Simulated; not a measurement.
# F6TiAg, a composed functional +U: a self-consistent calculation at fixed positions

Program: an electronic-structure code (development build), plane waves with its own PAW datasets. The cell is a slab in vacuum. It was generated, and needn't be a real material.

## Input

Lengths are in Å, energies in eV and positions fractional. Keys for the starting density, mixing and convergence are left out.

```yaml
crystal:
  lattice:
    - [5.250111, 0.0, 0.0]
    - [-2.768292, 4.696782, 0.0]
    - [0.0, 0.0, 20.76535009]
  atoms:
    - { symbol: F, position: [0.239679, 0.010489, 0.58909064] }
    - { symbol: F, position: [0.254774, 0.411131, 0.46355413] }
    - { symbol: Ti, position: [0.255556, 0.674365, 0.53736356] }
    - { symbol: F, position: [0.934343, 0.443953, 0.57887449] }
    - { symbol: F, position: [0.559866, 0.943383, 0.46619949] }
    - { symbol: F, position: [0.592299, 0.694232, 0.59066426] }
    - { symbol: F, position: [0.960906, 0.726355, 0.47603232] }
    - { symbol: Ag, position: [0.930505, 0.015543, 0.40933574] }
kpoints:
  mp_grid: { grid: [4, 4, 1], shift: [0.0, 0.5, 0.0] }
magnetization:
  spin_polarized: true
scf:
  occupations: { method: fermi_dirac }
hamiltonian:
  pseudopotentials: { kind: paw }
  xc:
    exchange: { pbe: { weight: 1.0, kappa: 1.139, mu: 0.1604 } }
    correlation: lda
  hubbard:
    projectors: all-electron-ortho-atomic
    sites: [{ species: Ti, l: d, u_eff: 6.69 }]
efield:
  axis: 3
  dipole_correction: true
basis:
  ecutwfc: 420
```

## Result

- Free energy: -14978.6033 eV per cell, -1872.3254 eV per atom (its zero depends on the PAW datasets)
- Energy extrapolated to zero smearing: -14978.4836 eV per cell
- Valence electrons: 73
- k-points at the start of the run: 8
- Spin: collinear
- Total spin moment of the cell: about -0.8 μB

Electrons near each atom are the smooth valence density's integral over a sphere (radii in Å: F 0.96, Ti 1.40, Ag 1.40). The spheres may overlap, only waves up to 11 Å⁻¹ are summed, and the values aren't ionic charges. The spin moments are the program's own, from other spheres that don't overlap.

| Atom | Electrons | Spin moment, μB |
|---|---|---|
| F 1 | 6.52 | -0.33 |
| F 2 | 6.67 | -0.03 |
| Ti 3 | 11.10 | 0.02 |
| F 4 | 6.71 | -0.01 |
| F 5 | 6.68 | -0.06 |
| F 6 | 6.58 | -0.15 |
| F 7 | 6.66 | -0.07 |
| Ag 8 | 17.78 | -0.12 |

Eigenvalues of the Hubbard occupation matrices (spin up; spin down):

- Ti 3 3d: 0.10 0.12 0.14 0.23 0.27; 0.08 0.12 0.14 0.22 0.26

Long-wave Fourier components of the smooth valence density, as the integral over the cell of the density times exp(-iG·r), in electrons:

| h k l | d, Å | Re | Im |
|---|---|---|---|
| 0 0 1 | 20.765 | -65.7 | -0.57 |
| 0 0 2 | 10.383 | 46.3 | 1.12 |
| 0 0 3 | 6.922 | -21.1 | -1.79 |
| 0 0 4 | 5.191 | -2.16 | 2.81 |
| 0 1 0 | 4.697 | 9.28 | 15.0 |
| 1 -1 0 | 4.642 | 4.73 | 12.6 |
| 0 1 1 | 4.581 | -10.9 | -24.0 |
| 0 1 -1 | 4.581 | -3.07 | -4.44 |
| 1 -1 1 | 4.530 | 3.24 | -20.0 |
| 1 -1 -1 | 4.530 | -8.53 | -2.74 |
| 1 0 0 | 4.523 | 14.6 | -4.96 |
| 1 0 1 | 4.419 | -7.45 | -1.59 |
| 1 0 -1 | 4.419 | -17.5 | 12.6 |
| 0 1 2 | 4.279 | 7.73 | 28.7 |

This state isn't known to be the ground state.
